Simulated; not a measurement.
# CrF6Mg, r2SCAN +U: a self-consistent calculation at fixed positions

Program: an electronic-structure code (development build), plane waves with its own PAW datasets. The cell matches entry 1525281 of the Crystallography Open Database, at 0.987 times its volume per atom.

## Input

Lengths are in Å, energies in eV and positions fractional. Keys for the starting density, mixing and convergence are left out.

```yaml
crystal:
  lattice:
    - [2.53422021, 1.46313759, 4.36158663]
    - [-2.53422021, 1.46313759, 4.36158663]
    - [0.0, -2.92626523, 4.36158663]
  atoms:
    - { symbol: Cr, position: [0.0, 0.0, 0.0] }
    - { symbol: F, position: [0.245, 0.655, 0.86] }
    - { symbol: F, position: [0.86, 0.245, 0.655] }
    - { symbol: F, position: [0.655, 0.86, 0.245] }
    - { symbol: F, position: [0.755, 0.345, 0.14] }
    - { symbol: F, position: [0.14, 0.755, 0.345] }
    - { symbol: F, position: [0.345, 0.14, 0.755] }
    - { symbol: Mg, position: [0.5, 0.5, 0.5] }
kpoints:
  mp_grid: { grid: [4, 4, 4], shift: [0.5, 0.5, 0.5] }
magnetization:
  spin_polarized: true
scf:
  occupations: { method: fermi_dirac }
hamiltonian:
  pseudopotentials: { kind: paw }
  xc: r2scan
  hubbard:
    projectors: atomic
    sites: [{ species: Cr, l: d, u: 5.18, j: 0.55 }]
basis:
  ecutwfc: 500
```

## Result

- Free energy: -10171.3547 eV per cell, -1271.4193 eV per atom (its zero depends on the PAW datasets)
- Energy extrapolated to zero smearing: -10171.3543 eV per cell
- Valence electrons: 66
- k-points at the start of the run: 12
- Spin: collinear
- Total spin moment of the cell: about 2.0 μB

Electrons near each atom are the smooth valence density's integral over a sphere (radii in Å: Cr 1.40, F 0.96, Mg 1.40). The spheres may overlap, only waves up to 11 Å⁻¹ are summed, and the values aren't ionic charges. The spin moments are the program's own, from other spheres that don't overlap.

| Atom | Electrons | Spin moment, μB |
|---|---|---|
| Cr 1 | 14.82 | 1.74 |
| F 2 | 6.77 | -0.02 |
| F 3 | 6.77 | -0.02 |
| F 4 | 6.77 | -0.02 |
| F 5 | 6.77 | -0.02 |
| F 6 | 6.77 | -0.02 |
| F 7 | 6.77 | -0.02 |
| Mg 8 | 10.07 | 0.00 |

Eigenvalues of the Hubbard occupation matrices (spin up; spin down):

- Cr 1 3d: 0.43 0.49 0.49 0.97 0.97; 0.19 0.19 0.26 0.45 0.45

Long-wave Fourier components of the smooth valence density, as its integral over the cell times exp(-iG·r), in electrons:

| h k l | d, Å | Re | Im |
|---|---|---|---|
| 1 1 1 | 4.362 | 5.21 | 0.00 |
| 0 1 0 | 4.162 | 4.04 | 0.00 |
| 0 0 1 | 4.162 | 4.04 | 0.00 |
| 1 0 0 | 4.162 | 4.04 | 0.00 |
| 0 1 1 | 3.645 | 24.8 | 0.00 |
| 1 1 0 | 3.645 | 24.8 | 0.00 |
| 1 0 1 | 3.645 | 24.8 | 0.00 |
| 1 2 1 | 2.623 | 8.94 | 0.00 |
| 1 1 2 | 2.623 | 8.94 | 0.00 |
| 2 1 1 | 2.623 | 8.94 | 0.00 |
| 0 1 -1 | 2.534 | 1.58 | 0.00 |
| 1 0 -1 | 2.534 | 1.58 | 0.00 |
| 1 -1 0 | 2.534 | 1.58 | 0.00 |
| 1 2 2 | 2.248 | 0.86 | 0.00 |

This state isn't known to be the ground state.
